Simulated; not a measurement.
# RhO2H2, r2SCAN: a self-consistent calculation at fixed positions

Program: an electronic-structure code (development build), plane waves with its own PAW datasets. The cell is a crystal's, with a point defect. It was generated, and needn't be a real material.

## Input

Lengths are in Å, energies in eV and positions fractional. Keys for the starting density, mixing and convergence are left out.

```yaml
crystal:
  lattice:
    - [3.230633, -0.002736, -0.041232]
    - [-1.617686, 2.820288, 0.025088]
    - [-0.060737, 0.007607, 4.572318]
  atoms:
    - { symbol: Rh, position: [0.00141, 0.996193, 0.004247] }
    - { symbol: O, position: [0.333785, 0.661936, 0.226934] }
    - { symbol: O, position: [0.669559, 0.336389, 0.778248] }
    - { symbol: H, position: [0.346448, 0.686506, 0.453645] }
    - { symbol: H, position: [0.662466, 0.326445, 0.549378] }
kpoints:
  mp_grid: { grid: [6, 6, 4], shift: [0.5, 0.5, 0.5] }
magnetization:
  spin_polarized: false
scf:
  occupations: { method: cold, width: 0.2123 }
  lower_state_search: "off"
hamiltonian:
  pseudopotentials: { kind: paw }
  xc: r2scan
basis:
  ecutwfc: 500
```

## Result

- Free energy: -7581.8455 eV per cell, -1516.3691 eV per atom (its zero depends on the PAW datasets)
- Energy extrapolated to zero smearing: -7581.8404 eV per cell
- Valence electrons: 31
- k-points at the start of the run: 72
- Spin: not polarised

Electrons near each atom are the smooth valence density's integral over a sphere (radii in Å: Rh 1.40, O 0.95, H 0.66). The spheres may overlap, only waves up to 11 Å⁻¹ are summed, and the values aren't ionic charges.

| Atom | Electrons |
|---|---|
| Rh 1 | 16.30 |
| O 2 | 5.80 |
| O 3 | 5.79 |
| H 4 | 0.89 |
| H 5 | 0.87 |

Long-wave Fourier components of the smooth valence density, as its integral over the cell times exp(-iG·r), in electrons:

| h k l | d, Å | Re | Im |
|---|---|---|---|
| 0 0 1 | 4.571 | 14.0 | -0.38 |
| 0 1 0 | 2.819 | 5.33 | 0.23 |
| 1 -1 0 | 2.804 | 5.52 | -0.27 |
| 1 0 0 | 2.800 | 5.41 | -0.03 |
| 1 -1 -1 | 2.417 | 1.83 | -0.05 |
| 1 0 -1 | 2.411 | 15.1 | 0.18 |
| 0 1 1 | 2.403 | 14.8 | -0.11 |
| 0 1 -1 | 2.396 | 1.82 | 0.29 |
| 1 0 1 | 2.366 | 1.80 | -0.12 |
| 1 -1 1 | 2.365 | 14.8 | -0.69 |
| 0 0 2 | 2.286 | 1.88 | -0.22 |
| 1 -1 -2 | 1.793 | 6.66 | 0.13 |
| 1 0 -2 | 1.789 | 8.73 | 0.34 |
| 0 1 2 | 1.778 | 8.77 | -0.24 |

This state isn't known to be the ground state.
